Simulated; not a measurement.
# Ba2CaTeO6, BLYP: a self-consistent calculation at fixed positions

Program: an electronic-structure code (development build), plane waves with its own PAW datasets. The cell is strained, with displaced atoms. It was generated, and needn't be a real material.

## Input

Lengths are in Å, energies in eV and positions fractional. Keys for the starting density, mixing and convergence are left out.

```yaml
crystal:
  lattice:
    - [-0.026909, 4.012738, 4.044162]
    - [4.055819, -0.099154, 4.116407]
    - [4.111456, 4.140621, -0.154792]
  atoms:
    - { symbol: Ba, position: [0.234752, 0.282345, 0.228748] }
    - { symbol: Ba, position: [0.742111, 0.771064, 0.76474] }
    - { symbol: Ca, position: [0.016468, 0.03133, 0.954573] }
    - { symbol: Te, position: [0.483135, 0.503852, 0.501491] }
    - { symbol: O, position: [0.740464, 0.262685, 0.26481] }
    - { symbol: O, position: [0.293189, 0.762716, 0.242445] }
    - { symbol: O, position: [0.242417, 0.761567, 0.72562] }
    - { symbol: O, position: [0.772081, 0.228721, 0.742658] }
    - { symbol: O, position: [0.302944, 0.238146, 0.700478] }
    - { symbol: O, position: [0.697644, 0.738165, 0.331031] }
kpoints:
  mp_grid: { grid: [4, 4, 4], shift: [0.0, 0.5, 0.5] }
magnetization:
  spin_polarized: false
scf:
  occupations: { method: fermi_dirac }
  lower_state_search: "off"
hamiltonian:
  pseudopotentials: { kind: paw }
  xc: blyp
basis:
  ecutwfc: 420
```

## Result

- Free energy: -24178.4618 eV per cell, -2417.8462 eV per atom (its zero depends on the PAW datasets)
- Energy extrapolated to zero smearing: -24178.4618 eV per cell
- Valence electrons: 82
- k-points at the start of the run: 32
- Spin: not polarised

Electrons near each atom are the smooth valence density's integral over a sphere (radii in Å: Ba 1.40, Ca 1.40, Te 1.40, O 0.95). The spheres may overlap, only waves up to 11 Å⁻¹ are summed, and the values aren't ionic charges.

| Atom | Electrons |
|---|---|
| Ba 1 | 7.40 |
| Ba 2 | 7.43 |
| Ca 3 | 9.40 |
| Te 4 | 15.28 |
| O 5 | 5.75 |
| O 6 | 5.79 |
| O 7 | 5.77 |
| O 8 | 5.75 |
| O 9 | 5.83 |
| O 10 | 5.77 |

Long-wave Fourier components of the smooth valence density, as its integral over the cell times exp(-iG·r), in electrons:

| h k l | d, Å | Re | Im |
|---|---|---|---|
| 0 0 1 | 4.894 | -9.24 | 2.66 |
| 0 1 0 | 4.807 | -4.01 | -1.05 |
| 1 0 0 | 4.698 | -8.54 | -1.75 |
| 1 1 1 | 4.657 | -7.99 | -0.63 |
| 1 1 0 | 4.152 | 18.2 | -2.98 |
| 1 0 1 | 4.122 | 18.1 | 2.85 |
| 0 1 1 | 4.096 | 17.4 | 2.83 |
| 0 1 -1 | 3.009 | 12.6 | -6.32 |
| 1 0 -1 | 2.945 | 13.9 | -3.88 |
| 1 1 2 | 2.914 | 11.0 | 1.12 |
| 1 -1 0 | 2.897 | 11.4 | 3.44 |
| 1 2 1 | 2.888 | 11.3 | -3.00 |
| 2 1 1 | 2.848 | 12.3 | 4.49 |
| 1 1 -1 | 2.553 | 1.40 | -2.67 |

This state isn't known to be the ground state.
